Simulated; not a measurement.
# Fe2Sb2Hg4S8Cu, a composed functional: a self-consistent calculation at fixed positions

Program: an electronic-structure code (development build), plane waves with its own PAW datasets. The cell is a crystal's, with a point defect. It was generated, and needn't be a real material.

## Input

Lengths are in Å, energies in eV and positions fractional. Keys for the starting density, mixing and convergence are left out.

```yaml
crystal:
  lattice:
    - [-2.791854, 3.029474, 5.550845]
    - [5.732563, 0.040738, 0.056623]
    - [2.87333, 8.972941, -5.447695]
  atoms:
    - { symbol: Fe, position: [0.006664, 0.051169, 0.025596], spin: 4.0 }
    - { symbol: Fe, position: [0.510965, 0.051772, 0.532172], spin: 4.0 }
    - { symbol: Sb, position: [0.274234, 0.446792, 0.269074] }
    - { symbol: Sb, position: [0.74953, 0.46885, 0.75694] }
    - { symbol: Hg, position: [0.33835, 0.699386, 0.895202] }
    - { symbol: Hg, position: [0.862019, 0.753103, 0.369187] }
    - { symbol: Hg, position: [0.084198, 0.265146, 0.574146] }
    - { symbol: Hg, position: [0.621131, 0.252112, 0.123216] }
    - { symbol: S, position: [0.310588, 0.377461, 0.060117] }
    - { symbol: S, position: [0.822916, 0.366375, 0.549722] }
    - { symbol: S, position: [0.157242, 0.037689, 0.429948] }
    - { symbol: S, position: [0.654477, 0.121892, 0.938569] }
    - { symbol: S, position: [0.041656, 0.873357, 0.809482] }
    - { symbol: S, position: [0.550882, 0.866162, 0.305776] }
    - { symbol: S, position: [0.474902, 0.665418, 0.674474] }
    - { symbol: S, position: [0.90897, 0.620889, 0.181138] }
    - { symbol: Cu, position: [0.986098, 0.526502, 0.026036], spin: 1.0 }
kpoints:
  mp_grid: { grid: [3, 4, 2], shift: [0.0, 0.5, 0.0] }
magnetization:
  spin_polarized: true
scf:
  occupations: { method: fermi_dirac }
hamiltonian:
  pseudopotentials: { kind: paw }
  xc:
    exchange: { pbe: { weight: 1.0, kappa: 0.878, mu: 0.2011 } }
    correlation: pbesol
basis:
  ecutwfc: 420
```

## Result

- Free energy: -90952.0480 eV per cell, -5350.1205 eV per atom (its zero depends on the PAW datasets)
- Energy extrapolated to zero smearing: -90951.9008 eV per cell
- Valence electrons: 209
- k-points at the start of the run: 12
- Spin: collinear

Electrons near each atom are the smooth valence density's integral over a sphere (radii in Å: Fe 1.40, Sb 1.40, Hg 1.40, S 1.32, Cu 1.40). The spheres may overlap, only waves up to 11 Å⁻¹ are summed, and the values aren't ionic charges. The spin moments are the program's own, from other spheres that don't overlap.

| Atom | Electrons | Spin moment, μB |
|---|---|---|
| Fe 1 | 15.26 | 2.66 |
| Fe 2 | 15.38 | 2.68 |
| Sb 3 | 13.13 | -0.07 |
| Sb 4 | 13.14 | -0.01 |
| Hg 5 | 18.81 | -0.01 |
| Hg 6 | 18.91 | 0.00 |
| Hg 7 | 18.87 | -0.01 |
| Hg 8 | 18.85 | -0.01 |
| S 9 | 5.77 | -0.01 |
| S 10 | 5.89 | 0.02 |
| S 11 | 5.66 | 0.00 |
| S 12 | 5.48 | 0.02 |
| S 13 | 5.27 | 0.02 |
| S 14 | 5.39 | 0.02 |
| S 15 | 5.31 | 0.02 |
| S 16 | 5.59 | -0.01 |
| Cu 17 | 18.75 | 0.01 |

Long-wave Fourier components of the smooth valence density, as its integral over the cell times exp(-iG·r), in electrons:

| h k l | d, Å | Re | Im |
|---|---|---|---|
| 0 0 1 | 10.482 | 15.9 | -10.1 |
| 1 0 0 | 6.349 | 19.9 | 5.83 |
| 1 0 -1 | 5.552 | 1.67 | 1.84 |
| 1 0 1 | 5.317 | 12.8 | -7.26 |
| 0 0 2 | 5.241 | 32.7 | -9.10 |
| 0 1 0 | 5.134 | -18.2 | -10.1 |
| 0 1 1 | 5.091 | -22.6 | 4.62 |
| 1 -1 -1 | 5.053 | -12.3 | 10.8 |
| 1 -1 0 | 5.001 | -15.8 | -1.42 |
| 0 1 -1 | 4.245 | -16.8 | 5.33 |
| 1 -1 -2 | 4.205 | -16.6 | -5.09 |
| 0 1 2 | 4.173 | -32.0 | -15.8 |
| 1 0 -2 | 4.142 | 14.2 | -6.77 |
| 1 -1 1 | 4.117 | -27.5 | -16.9 |

This state isn't known to be the ground state.
